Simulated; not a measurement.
# Sm4Tl2Sn4, PBE: a self-consistent calculation at fixed positions

Program: an electronic-structure code (development build), plane waves with its own PAW datasets. The cell is a known structure type with other elements put in, then strained and with its atoms displaced. It was generated, and needn't be a real material.

## Input

Lengths are in Å, energies in eV and positions fractional. Keys for the starting density, mixing and convergence are left out.

```yaml
crystal:
  lattice:
    - [7.670179, -0.036172, -0.07902]
    - [-0.036172, 8.170558, -0.021239]
    - [-0.045646, -0.012269, 4.628314]
  atoms:
    - { symbol: Sm, position: [0.170694, 0.673737, 0.534986] }
    - { symbol: Sm, position: [0.275925, 0.161742, 0.490556] }
    - { symbol: Sm, position: [0.806367, 0.321636, 0.462909] }
    - { symbol: Sm, position: [0.673433, 0.821694, 0.546702] }
    - { symbol: Tl, position: [0.012062, 0.018258, 0.99867] }
    - { symbol: Tl, position: [0.501953, 0.52811, 0.040864] }
    - { symbol: Sn, position: [0.377871, 0.893567, 0.99507] }
    - { symbol: Sn, position: [0.12458, 0.371899, 0.951594] }
    - { symbol: Sn, position: [0.605899, 0.102994, 0.009425] }
    - { symbol: Sn, position: [0.925507, 0.61937, 0.955799] }
kpoints:
  mp_grid: { grid: [3, 3, 4], shift: [0.5, 0.5, 0.5] }
magnetization:
  spin_polarized: false
scf:
  occupations: { method: fermi_dirac }
  lower_state_search: "off"
hamiltonian:
  pseudopotentials: { kind: paw }
  xc: pbe
basis:
  ecutwfc: 420
```

## Result

- Free energy: -79948.3901 eV per cell, -7994.8390 eV per atom (its zero depends on the PAW datasets)
- Energy extrapolated to zero smearing: -79946.7133 eV per cell
- Valence electrons: 146
- k-points at the start of the run: 18
- Spin: not polarised

Electrons near each atom are the smooth valence density's integral over a sphere (radii in Å: Sm 1.40, Tl 1.40, Sn 1.40). The spheres may overlap, only waves up to 11 Å⁻¹ are summed, and the values aren't ionic charges.

| Atom | Electrons |
|---|---|
| Sm 1 | 13.75 |
| Sm 2 | 13.71 |
| Sm 3 | 13.64 |
| Sm 4 | 13.66 |
| Tl 5 | 11.35 |
| Tl 6 | 11.28 |
| Sn 7 | 12.54 |
| Sn 8 | 12.50 |
| Sn 9 | 12.49 |
| Sn 10 | 12.51 |

Long-wave Fourier components of the smooth valence density, as its integral over the cell times exp(-iG·r), in electrons:

| h k l | d, Å | Re | Im |
|---|---|---|---|
| 0 1 0 | 8.170 | 3.09 | 0.98 |
| 1 0 0 | 7.669 | 4.04 | -5.55 |
| 1 -1 0 | 5.617 | -14.5 | 2.31 |
| 1 1 0 | 5.566 | -15.4 | -5.17 |
| 0 0 1 | 4.628 | 15.3 | 6.17 |
| 0 2 0 | 4.085 | -2.18 | -6.74 |
| 0 1 -1 | 4.036 | 9.54 | 1.35 |
| 0 1 1 | 4.017 | -5.96 | -0.73 |
| 1 0 -1 | 3.998 | -4.19 | -8.96 |
| 1 0 1 | 3.927 | 0.90 | 3.24 |
| 2 0 0 | 3.834 | -4.04 | -10.5 |
| 1 -2 0 | 3.619 | 3.48 | 1.94 |
| 1 2 0 | 3.592 | -12.1 | -5.40 |
| 1 -1 -1 | 3.591 | 3.59 | 2.48 |

This state isn't known to be the ground state.
